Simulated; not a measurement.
# Ti2Te2, PBE +U: a self-consistent calculation at fixed positions

Program: an electronic-structure code (development build), plane waves with its own PAW datasets. The cell is a known structure type with other elements put in, at an estimated volume. It was generated, and needn't be a real material.

## Input

Lengths are in Å, energies in eV and positions fractional. Keys for the starting density, mixing and convergence are left out.

```yaml
crystal:
  lattice:
    - [6.00709943, 3.00354972, 3.00354972]
    - [3.00354972, 6.00709943, 3.00354972]
    - [3.00354972, 3.00354972, 6.00709943]
  atoms:
    - { symbol: Ti, position: [0.0, 0.0, 0.0], spin: 2.0 }
    - { symbol: Ti, position: [0.5, 0.5, 0.5], spin: -2.0 }
    - { symbol: Te, position: [0.25, 0.25, 0.25] }
    - { symbol: Te, position: [0.75, 0.75, 0.75] }
kpoints:
  mp_grid: { grid: [5, 5, 5], shift: [0.0, 0.0, 0.0] }
magnetization:
  spin_polarized: true
scf:
  occupations: { method: fermi_dirac }
hamiltonian:
  pseudopotentials: { kind: paw }
  xc: pbe
  hubbard:
    projectors: all-electron-ortho-atomic
    sites: [{ species: Ti, l: d, u_eff: 5.22 }]
basis:
  ecutwfc: 420
```

## Result

- Free energy: -18956.4235 eV per cell, -4739.1059 eV per atom (its zero depends on the PAW datasets)
- Energy extrapolated to zero smearing: -18956.4235 eV per cell
- Valence electrons: 56
- k-points at the start of the run: 63 (the crystal's symmetry wasn't imposed)
- Spin: collinear
- Total spin moment of the cell: about 0.0 μB

Electrons near each atom are the smooth valence density's integral over a sphere (radii in Å: Ti 1.40, Te 1.40). The spheres may overlap, only waves up to 11 Å⁻¹ are summed, and the values aren't ionic charges. The spin moments are the program's own, from other spheres that don't overlap.

| Atom | Electrons | Spin moment, μB |
|---|---|---|
| Ti 1 | 10.49 | 1.77 |
| Ti 2 | 10.49 | -1.77 |
| Te 3 | 14.29 | 0.00 |
| Te 4 | 14.29 | 0.00 |

Long-wave Fourier components of the smooth valence density, as its integral over the cell times exp(-iG·r), in electrons:

| h k l | d, Å | Re | Im |
|---|---|---|---|
| 2 2 2 | 3.468 | -5.21 | 0.00 |
| 1 1 0 | 3.468 | -5.21 | 0.00 |
| 0 1 1 | 3.468 | -5.12 | 0.00 |
| 1 0 1 | 3.468 | -5.21 | 0.00 |
| 2 1 1 | 3.003 | 33.3 | 0.00 |
| 1 1 2 | 3.003 | 33.4 | 0.00 |
| 1 2 1 | 3.003 | 33.4 | 0.00 |
| 3 2 3 | 2.124 | 23.3 | 0.00 |
| 3 3 2 | 2.124 | 23.3 | 0.00 |
| 2 3 3 | 2.124 | 23.7 | 0.00 |
| 0 1 -1 | 2.124 | 23.3 | 0.00 |
| 1 0 -1 | 2.124 | 23.7 | 0.00 |
| 1 -1 0 | 2.124 | 23.7 | 0.00 |
| 4 3 3 | 1.811 | -1.92 | 0.00 |

This state isn't known to be the ground state.
